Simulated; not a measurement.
# As2P6, PBE: a self-consistent calculation at fixed positions

Program: an electronic-structure code (development build), plane waves with its own PAW datasets. The cell is a known structure type with other elements put in, then strained and with its atoms displaced. It was generated, and needn't be a real material.

## Input

Lengths are in Å, energies in eV and positions fractional. Keys for the starting density, mixing and convergence are left out.

```yaml
crystal:
  lattice:
    - [3.751825, 2.183709, 3.300173]
    - [-3.662688, 2.156056, 3.217463]
    - [0.020621, -4.166903, 3.146007]
  atoms:
    - { symbol: As, position: [0.261104, 0.275341, 0.260736] }
    - { symbol: As, position: [0.72539, 0.708564, 0.735498] }
    - { symbol: P, position: [0.795975, 0.237427, 0.801581] }
    - { symbol: P, position: [0.773373, 0.788626, 0.240265] }
    - { symbol: P, position: [0.243124, 0.773436, 0.804483] }
    - { symbol: P, position: [0.209413, 0.782116, 0.187966] }
    - { symbol: P, position: [0.749021, 0.193703, 0.189614] }
    - { symbol: P, position: [0.206241, 0.190099, 0.751611] }
kpoints:
  mp_grid: { grid: [4, 4, 4], shift: [0.0, 0.0, 0.0] }
magnetization:
  spin_polarized: false
scf:
  occupations: { method: fermi_dirac }
  lower_state_search: "off"
hamiltonian:
  pseudopotentials: { kind: paw }
  xc: pbe
basis:
  ecutwfc: 420
```

## Result

- Free energy: -14244.6510 eV per cell, -1780.5814 eV per atom (its zero depends on the PAW datasets)
- Energy extrapolated to zero smearing: -14244.6067 eV per cell
- Valence electrons: 60
- k-points at the start of the run: 36
- Spin: not polarised

Electrons near each atom are the smooth valence density's integral over a sphere (radii in Å: As 1.40, P 1.39). The spheres may overlap, only waves up to 11 Å⁻¹ are summed, and the values aren't ionic charges.

| Atom | Electrons |
|---|---|
| As 1 | 13.84 |
| As 2 | 13.87 |
| P 3 | 4.82 |
| P 4 | 4.57 |
| P 5 | 4.84 |
| P 6 | 4.75 |
| P 7 | 4.85 |
| P 8 | 4.61 |

Long-wave Fourier components of the smooth valence density, as the integral over the cell of the density times exp(-iG·r), in electrons:

| h k l | d, Å | Re | Im |
|---|---|---|---|
| 1 0 0 | 5.439 | 0.69 | -0.06 |
| 0 1 0 | 5.319 | -0.44 | -0.03 |
| 0 0 1 | 5.212 | 3.15 | 0.09 |
| 1 1 0 | 3.908 | -15.9 | -2.35 |
| 1 0 1 | 3.852 | -16.6 | -0.62 |
| 0 1 1 | 3.791 | -16.0 | -1.53 |
| 1 -1 0 | 3.707 | 17.9 | 0.00 |
| 1 0 -1 | 3.680 | 17.9 | 0.22 |
| 0 1 -1 | 3.658 | 18.2 | 1.48 |
| 1 1 1 | 3.219 | 13.9 | 1.36 |
| 1 1 -1 | 3.041 | -5.42 | -0.63 |
| 1 -1 1 | 3.030 | -1.94 | -0.16 |
| 1 -1 -1 | 3.011 | -5.60 | 0.27 |
| 2 0 0 | 2.720 | -25.8 | -1.91 |

This state isn't known to be the ground state.
